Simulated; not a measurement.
# La2GeMgO6, a composed functional: a self-consistent calculation at fixed positions

Program: an electronic-structure code (development build), plane waves with its own PAW datasets. The cell is strained, with displaced atoms. It was generated, and needn't be a real material.

## Input

Lengths are in Å, energies in eV and positions fractional. Keys for the starting density, mixing and convergence are left out.

```yaml
crystal:
  lattice:
    - [2.759641, 1.583022, 4.445241]
    - [-2.777616, 1.605139, 4.44847]
    - [0.010167, -3.200395, 4.451237]
  atoms:
    - { symbol: La, position: [0.751485, 0.764758, 0.745755] }
    - { symbol: Ge, position: [0.489465, 0.473384, 0.511508] }
    - { symbol: Mg, position: [0.96932, 0.008322, 0.983284] }
    - { symbol: O, position: [0.704151, 0.265839, 0.76467] }
    - { symbol: O, position: [0.792338, 0.722474, 0.23687] }
    - { symbol: O, position: [0.240505, 0.783182, 0.738094] }
    - { symbol: O, position: [0.16599, 0.350656, 0.777837] }
    - { symbol: O, position: [0.718524, 0.255001, 0.31578] }
    - { symbol: O, position: [0.319057, 0.700431, 0.206357] }
    - { symbol: La, position: [0.239163, 0.230712, 0.2715] }
kpoints:
  mp_grid: { grid: [4, 4, 4], shift: [0.5, 0.0, 0.5] }
magnetization:
  spin_polarized: false
scf:
  occupations: { method: fermi_dirac }
  lower_state_search: "off"
hamiltonian:
  pseudopotentials: { kind: paw }
  xc: { exchange: { b88: 0.17, pbe: 0.83 }, correlation: lda }
total_charge: -1
basis:
  ecutwfc: 420
```

## Result

- Free energy: -22355.2975 eV per cell, -2235.5297 eV per atom (its zero depends on the PAW datasets)
- Energy extrapolated to zero smearing: -22355.2015 eV per cell
- Valence electrons: 83
- k-points at the start of the run: 32
- Spin: not polarised

Electrons near each atom are the smooth valence density's integral over a sphere (radii in Å: La 1.40, Ge 1.40, Mg 1.40, O 0.95). The spheres may overlap, only waves up to 11 Å⁻¹ are summed, and the values aren't ionic charges.

| Atom | Electrons |
|---|---|
| La 1 | 8.42 |
| Ge 2 | 15.24 |
| Mg 3 | 10.51 |
| O 4 | 5.87 |
| O 5 | 5.81 |
| O 6 | 5.82 |
| O 7 | 5.86 |
| O 8 | 5.99 |
| O 9 | 5.79 |
| La 10 | 8.35 |

Long-wave Fourier components of the smooth valence density, as its integral over the cell times exp(-iG·r), in electrons:

| h k l | d, Å | Re | Im |
|---|---|---|---|
| 0 1 0 | 4.527 | -6.85 | -1.53 |
| 0 0 1 | 4.515 | -3.43 | 2.28 |
| 1 0 0 | 4.496 | -3.09 | 1.58 |
| 1 1 1 | 4.448 | -6.09 | 0.69 |
| 1 0 1 | 3.903 | 16.6 | 2.80 |
| 1 1 0 | 3.890 | 16.9 | 4.55 |
| 0 1 1 | 3.889 | 15.1 | 4.32 |
| 0 1 -1 | 2.778 | 13.9 | 3.35 |
| 1 -1 0 | 2.769 | 12.9 | 2.14 |
| 1 0 -1 | 2.759 | 14.8 | -2.53 |
| 1 2 1 | 2.742 | 15.1 | 11.3 |
| 1 1 2 | 2.741 | 14.6 | 2.02 |
| 2 1 1 | 2.733 | 14.1 | 4.54 |
| 1 -1 1 | 2.368 | -2.65 | 2.07 |

This state isn't known to be the ground state.
